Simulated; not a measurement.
# Fe4Si2O8, r2SCAN +U: a self-consistent calculation at fixed positions

Program: an electronic-structure code (development build), plane waves with its own PAW datasets. The cell matches entry 9005826 of the Crystallography Open Database, at 0.976 times its volume per atom.

## Input

Lengths are in Å, energies in eV and positions fractional. Keys for the starting density, mixing and convergence are left out.

```yaml
crystal:
  lattice:
    - [0.0, 4.13563987, 4.13563987]
    - [4.13563987, 0.0, 4.13563987]
    - [4.13563987, 4.13563987, 0.0]
  atoms:
    - { symbol: Fe, position: [0.625, 0.625, 0.625], spin: 2.8 }
    - { symbol: Fe, position: [0.125, 0.625, 0.625], spin: 2.8 }
    - { symbol: Fe, position: [0.625, 0.625, 0.125], spin: 2.8 }
    - { symbol: Fe, position: [0.625, 0.125, 0.625], spin: 2.8 }
    - { symbol: Si, position: [0.0, 0.0, 0.0] }
    - { symbol: Si, position: [0.25, 0.25, 0.25] }
    - { symbol: O, position: [0.3654, 0.3654, 0.3654] }
    - { symbol: O, position: [0.3462, 0.8846, 0.8846] }
    - { symbol: O, position: [0.3654, 0.3654, 0.9038] }
    - { symbol: O, position: [0.8846, 0.3462, 0.8846] }
    - { symbol: O, position: [0.9038, 0.3654, 0.3654] }
    - { symbol: O, position: [0.8846, 0.8846, 0.8846] }
    - { symbol: O, position: [0.3654, 0.9038, 0.3654] }
    - { symbol: O, position: [0.8846, 0.8846, 0.3462] }
  symmetry: { detect: false, time_reversal: true }
kpoints:
  mp_grid: { grid: [4, 4, 4], shift: [0.0, 0.0, 0.0] }
magnetization:
  spin_polarized: true
scf:
  occupations: { method: fermi_dirac, width: 0.0153 }
hamiltonian:
  pseudopotentials: { kind: paw }
  xc: r2scan
  hubbard:
    projectors: all-electron-ortho-atomic
    sites:
      - { species: Fe, l: d, u_eff: 3.82 }
      - { species: O, l: p, u_eff: 2.11 }
total_charge: 1
basis:
  ecutwfc: 500
```

## Result

- Free energy: -23780.0648 eV per cell, -1698.5761 eV per atom (its zero depends on the PAW datasets)
- Energy extrapolated to zero smearing: -23780.0648 eV per cell
- Valence electrons: 119
- k-points at the start of the run: 36
- Spin: collinear
- Total spin moment of the cell: about 17.0 μB

Electrons near each atom are the smooth valence density's integral over a sphere (radii in Å: Fe 1.40, Si 1.40, O 0.95). The spheres may overlap, only waves up to 11 Å⁻¹ are summed, and the values aren't ionic charges. The spin moments are the program's own, from other spheres that don't overlap.

| Atom | Electrons | Spin moment, μB |
|---|---|---|
| Fe 1 | 15.27 | 3.61 |
| Fe 2 | 15.27 | 3.61 |
| Fe 3 | 15.27 | 3.61 |
| Fe 4 | 14.99 | 4.15 |
| Si 5 | 6.67 | 0.01 |
| Si 6 | 6.67 | 0.01 |
| O 7 | 5.88 | 0.11 |
| O 8 | 5.88 | 0.11 |
| O 9 | 5.88 | 0.11 |
| O 10 | 5.89 | 0.09 |
| O 11 | 5.88 | 0.11 |
| O 12 | 5.88 | 0.11 |
| O 13 | 5.89 | 0.09 |
| O 14 | 5.88 | 0.11 |

Long-wave Fourier components of the smooth valence density, as its integral over the cell times exp(-iG·r), in electrons:

| h k l | d, Å | Re | Im |
|---|---|---|---|
| 0 0 1 | 4.775 | -14.1 | 14.1 |
| 0 1 0 | 4.775 | -14.4 | 14.4 |
| 1 0 0 | 4.775 | -14.1 | 14.1 |
| 1 1 1 | 4.775 | -14.1 | -14.1 |
| 0 1 1 | 4.136 | 0.00 | -0.21 |
| 1 0 1 | 4.136 | 0.00 | 0.21 |
| 1 1 0 | 4.136 | 0.00 | -0.21 |
| 0 1 -1 | 2.924 | 2.38 | 0.00 |
| 1 0 -1 | 2.924 | 1.88 | 0.00 |
| 1 1 2 | 2.924 | 1.88 | 0.00 |
| 1 -1 0 | 2.924 | 2.38 | 0.00 |
| 1 2 1 | 2.924 | 2.38 | 0.00 |
| 2 1 1 | 2.924 | 1.88 | 0.00 |
| 0 1 2 | 2.494 | 15.5 | 15.5 |

This state isn't known to be the ground state.
